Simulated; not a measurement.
# F6KRb2Bi, PBE: a self-consistent calculation at fixed positions

Program: an electronic-structure code (development build), plane waves with its own PAW datasets. The cell is a slab in vacuum. It was generated, and needn't be a real material.

## Input

Lengths are in Å, energies in eV and positions fractional. Keys for the starting density, mixing and convergence are left out.

```yaml
crystal:
  lattice:
    - [6.533394, 0.0, 0.0]
    - [0.074029, -9.252078, 0.0]
    - [0.0, 0.0, 19.09166454]
  atoms:
    - { symbol: F, position: [0.122997, 0.896559, 0.47527419] }
    - { symbol: F, position: [0.371515, 0.63669, 0.53406325] }
    - { symbol: F, position: [0.103176, 0.378768, 0.45719078] }
    - { symbol: F, position: [0.403645, 0.154421, 0.53080983] }
    - { symbol: F, position: [0.565653, 0.397673, 0.46631587] }
    - { symbol: F, position: [0.642739, 0.895706, 0.45147838] }
    - { symbol: K, position: [0.352187, 0.89982, 0.5436168] }
    - { symbol: Rb, position: [0.862246, 0.631479, 0.54670472] }
    - { symbol: Rb, position: [0.874379, 0.164608, 0.54081682] }
    - { symbol: Bi, position: [0.359723, 0.405035, 0.54852162] }
kpoints:
  mp_grid: { grid: [3, 2, 1], shift: [0.5, 0.0, 0.0] }
magnetization:
  spin_polarized: false
scf:
  occupations: { method: fermi_dirac }
hamiltonian:
  pseudopotentials: { kind: paw }
  xc: pbe
basis:
  ecutwfc: 420
efield:
  axis: 3
  dipole_correction: true
```

## Result

- Free energy: -25320.7445 eV per cell, -2532.0745 eV per atom (its zero depends on the PAW datasets)
- Energy extrapolated to zero smearing: -25320.6381 eV per cell
- Valence electrons: 84
- k-points at the start of the run: 4
- Spin: not polarised

Electrons near each atom are the smooth valence density's integral over a sphere (radii in Å: F 0.96, K 1.40, Rb 1.40, Bi 1.40). The spheres may overlap, only waves up to 11 Å⁻¹ are summed, and the values aren't ionic charges.

| Atom | Electrons |
|---|---|
| F 1 | 6.66 |
| F 2 | 6.67 |
| F 3 | 6.56 |
| F 4 | 6.64 |
| F 5 | 6.63 |
| F 6 | 6.53 |
| K 7 | 8.17 |
| Rb 8 | 7.41 |
| Rb 9 | 7.42 |
| Bi 10 | 12.67 |

Long-wave Fourier components of the smooth valence density, as its integral over the cell times exp(-iG·r), in electrons:

| h k l | d, Å | Re | Im |
|---|---|---|---|
| 0 0 1 | 19.092 | -80.2 | 7.29 |
| 0 0 2 | 9.546 | 69.5 | -13.1 |
| 0 1 0 | 9.252 | -5.76 | -4.64 |
| 0 1 1 | 8.326 | 6.11 | 2.03 |
| 0 1 -1 | 8.326 | 4.39 | 6.75 |
| 0 1 2 | 6.644 | -5.38 | 0.43 |
| 0 1 -2 | 6.644 | -2.40 | -7.88 |
| 1 0 0 | 6.533 | -13.3 | -14.9 |
| 0 0 3 | 6.364 | -54.0 | 16.3 |
| 1 0 1 | 6.181 | 16.5 | 11.6 |
| 1 0 -1 | 6.181 | 8.91 | 17.1 |
| 1 0 2 | 5.391 | -18.1 | -7.82 |
| 1 0 -2 | 5.391 | -3.96 | -18.2 |
| 1 1 0 | 5.357 | 1.15 | 6.06 |

This state isn't known to be the ground state.
